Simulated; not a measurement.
# Co3TiNi4Ge4Ba2, a composed functional: a self-consistent calculation at fixed positions

Program: an electronic-structure code (development build), plane waves with its own PAW datasets. The cell is a stack of two films. It was generated, and needn't be a real material.

## Input

Lengths are in Å, energies in eV and positions fractional. Keys for the starting density, mixing and convergence are left out.

```yaml
crystal:
  lattice:
    - [3.990922, -0.011317, 0.002402]
    - [0.404684, 3.96588, -0.014367]
    - [0.010351, -0.063643, 17.181756]
  atoms:
    - { symbol: Co, position: [0.507257, 0.784371, 0.042064] }
    - { symbol: Co, position: [0.977772, 0.729911, 0.135526] }
    - { symbol: Co, position: [0.471661, 0.285826, 0.13611] }
    - { symbol: Ti, position: [0.036715, 0.292252, 0.046513] }
    - { symbol: Ni, position: [0.500444, 0.712298, 0.701882] }
    - { symbol: Ni, position: [0.141523, 0.336511, 0.315111] }
    - { symbol: Ni, position: [0.072153, 0.299299, 0.71431] }
    - { symbol: Ni, position: [0.572063, 0.776224, 0.316503] }
    - { symbol: Ge, position: [0.616562, 0.207996, 0.269002] }
    - { symbol: Ge, position: [0.991932, 0.818889, 0.654149] }
    - { symbol: Ge, position: [0.017841, 0.813151, 0.373962] }
    - { symbol: Ge, position: [0.655686, 0.211932, 0.77099] }
    - { symbol: Ba, position: [0.494566, 0.309499, 0.51366] }
    - { symbol: Ba, position: [0.090325, 0.726555, 0.912088] }
kpoints:
  mp_grid: { grid: [5, 5, 1], shift: [0.5, 0.5, 0.5] }
magnetization:
  spin_polarized: false
scf:
  occupations: { method: fermi_dirac }
  lower_state_search: "off"
hamiltonian:
  pseudopotentials: { kind: paw }
  xc: { exchange: { b88: 0.64, pbe: 0.36 }, correlation: lyp }
basis:
  ecutwfc: 420
```

## Result

- Free energy: -70402.4334 eV per cell, -5028.7452 eV per atom (its zero depends on the PAW datasets)
- Energy extrapolated to zero smearing: -70402.2108 eV per cell
- Valence electrons: 211
- k-points at the start of the run: 13
- Spin: not polarised

Electrons near each atom are the smooth valence density's integral over a sphere (radii in Å: Co 1.39, Ti 1.40, Ni 1.38, Ge 1.40, Ba 1.40). The spheres may overlap, only waves up to 11 Å⁻¹ are summed, and the values aren't ionic charges.

| Atom | Electrons |
|---|---|
| Co 1 | 16.65 |
| Co 2 | 16.46 |
| Co 3 | 16.67 |
| Ti 4 | 11.08 |
| Ni 5 | 18.06 |
| Ni 6 | 18.23 |
| Ni 7 | 18.28 |
| Ni 8 | 18.53 |
| Ge 9 | 13.98 |
| Ge 10 | 13.46 |
| Ge 11 | 13.55 |
| Ge 12 | 13.46 |
| Ba 13 | 7.37 |
| Ba 14 | 7.48 |

Long-wave Fourier components of the smooth valence density, as its integral over the cell times exp(-iG·r), in electrons:

| h k l | d, Å | Re | Im |
|---|---|---|---|
| 0 0 1 | 17.181 | 7.34 | -24.0 |
| 0 0 2 | 8.591 | -52.7 | -25.0 |
| 0 0 3 | 5.727 | 59.5 | -45.2 |
| 0 0 4 | 4.295 | -2.79 | -18.7 |
| 1 0 0 | 3.971 | -4.30 | -0.72 |
| 0 1 0 | 3.967 | -5.92 | 7.15 |
| 0 1 -1 | 3.872 | -2.69 | -1.36 |
| 1 0 1 | 3.871 | -8.35 | 9.40 |
| 1 0 -1 | 3.868 | -6.69 | -8.24 |
| 0 1 1 | 3.859 | -2.85 | -0.20 |
| 0 1 -2 | 3.612 | 0.54 | 13.5 |
| 1 0 2 | 3.607 | 3.89 | -5.22 |
| 1 0 -2 | 3.602 | 5.10 | -11.9 |
| 0 1 2 | 3.591 | 5.84 | 24.7 |

This state isn't known to be the ground state.
